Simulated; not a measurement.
# NiMn3N, a composed functional +U: a self-consistent calculation at fixed positions

Program: an electronic-structure code (development build), plane waves with its own PAW datasets. The cell is a known structure type with other elements put in, at an estimated volume. It was generated, and needn't be a real material.

## Input

Lengths are in Å, energies in eV and positions fractional. Keys for the starting density, mixing and convergence are left out.

```yaml
crystal:
  lattice:
    - [3.831188, 0.0, 0.0]
    - [0.0, 3.831188, 0.0]
    - [0.0, 0.0, 3.831188]
  atoms:
    - { symbol: Ni, position: [0.0, 0.0, 0.0] }
    - { symbol: Mn, position: [0.0, 0.5, 0.5] }
    - { symbol: Mn, position: [0.5, 0.0, 0.5] }
    - { symbol: Mn, position: [0.5, 0.5, 0.0] }
    - { symbol: "N", position: [0.5, 0.5, 0.5] }
kpoints:
  mp_grid: { grid: [5, 5, 5], shift: [0.0, 0.0, 0.0] }
magnetization:
  spin_polarized: false
scf:
  occupations: { method: gaussian, width: 0.1034 }
  lower_state_search: "off"
hamiltonian:
  pseudopotentials: { kind: paw }
  xc:
    exchange: { pbe: { weight: 1.0, kappa: 0.661, mu: 0.2644 } }
    correlation: { pbe: { weight: 1.0, beta: 0.0834 } }
  hubbard:
    projectors: all-electron-ortho-atomic
    sites:
      - { species: Mn, l: d, u: 4.08, j: 0.73 }
      - { species: Ni, l: d, u: 6.68, j: 0.96 }
basis:
  ecutwfc: 420
```

## Result

- Free energy: -17947.7909 eV per cell, -3589.5582 eV per atom (its zero depends on the PAW datasets)
- Energy extrapolated to zero smearing: -17947.7772 eV per cell
- Valence electrons: 68
- k-points at the start of the run: 10
- Spin: not polarised

Electrons near each atom are the smooth valence density's integral over a sphere (radii in Å: Ni 1.38, Mn 1.40, N 1.02). The spheres may overlap, only waves up to 11 Å⁻¹ are summed, and the values aren't ionic charges.

| Atom | Electrons |
|---|---|
| Ni 1 | 17.67 |
| Mn 2 | 15.10 |
| Mn 3 | 15.10 |
| Mn 4 | 15.10 |
| N 5 | 5.24 |

Eigenvalues of the Hubbard occupation matrices (for one spin):

- Ni 1 3d: 0.88 0.88 0.88 0.95 0.95
- Mn 2 3d: 0.31 0.53 0.53 0.64 0.92
- Mn 3 3d: 0.31 0.53 0.53 0.64 0.92
- Mn 4 3d: 0.31 0.53 0.53 0.64 0.92

Long-wave Fourier components of the smooth valence density, as its integral over the cell times exp(-iG·r), in electrons:

| h k l | d, Å | Re | Im |
|---|---|---|---|
| 0 0 1 | 3.831 | -0.49 | 0.00 |
| 0 1 0 | 3.831 | -0.49 | 0.00 |
| 1 0 0 | 3.831 | -0.49 | 0.00 |
| 0 1 1 | 2.709 | 6.28 | 0.00 |
| 0 1 -1 | 2.709 | 6.28 | 0.00 |
| 1 0 1 | 2.709 | 6.28 | 0.00 |
| 1 0 -1 | 2.709 | 6.28 | 0.00 |
| 1 1 0 | 2.709 | 6.28 | 0.00 |
| 1 -1 0 | 2.709 | 6.28 | 0.00 |
| 1 1 1 | 2.212 | 33.6 | 0.00 |
| 1 1 -1 | 2.212 | 33.6 | 0.00 |
| 1 -1 1 | 2.212 | 33.6 | 0.00 |
| 1 -1 -1 | 2.212 | 33.6 | 0.00 |
| 0 0 2 | 1.916 | 33.6 | 0.00 |

This state isn't known to be the ground state.
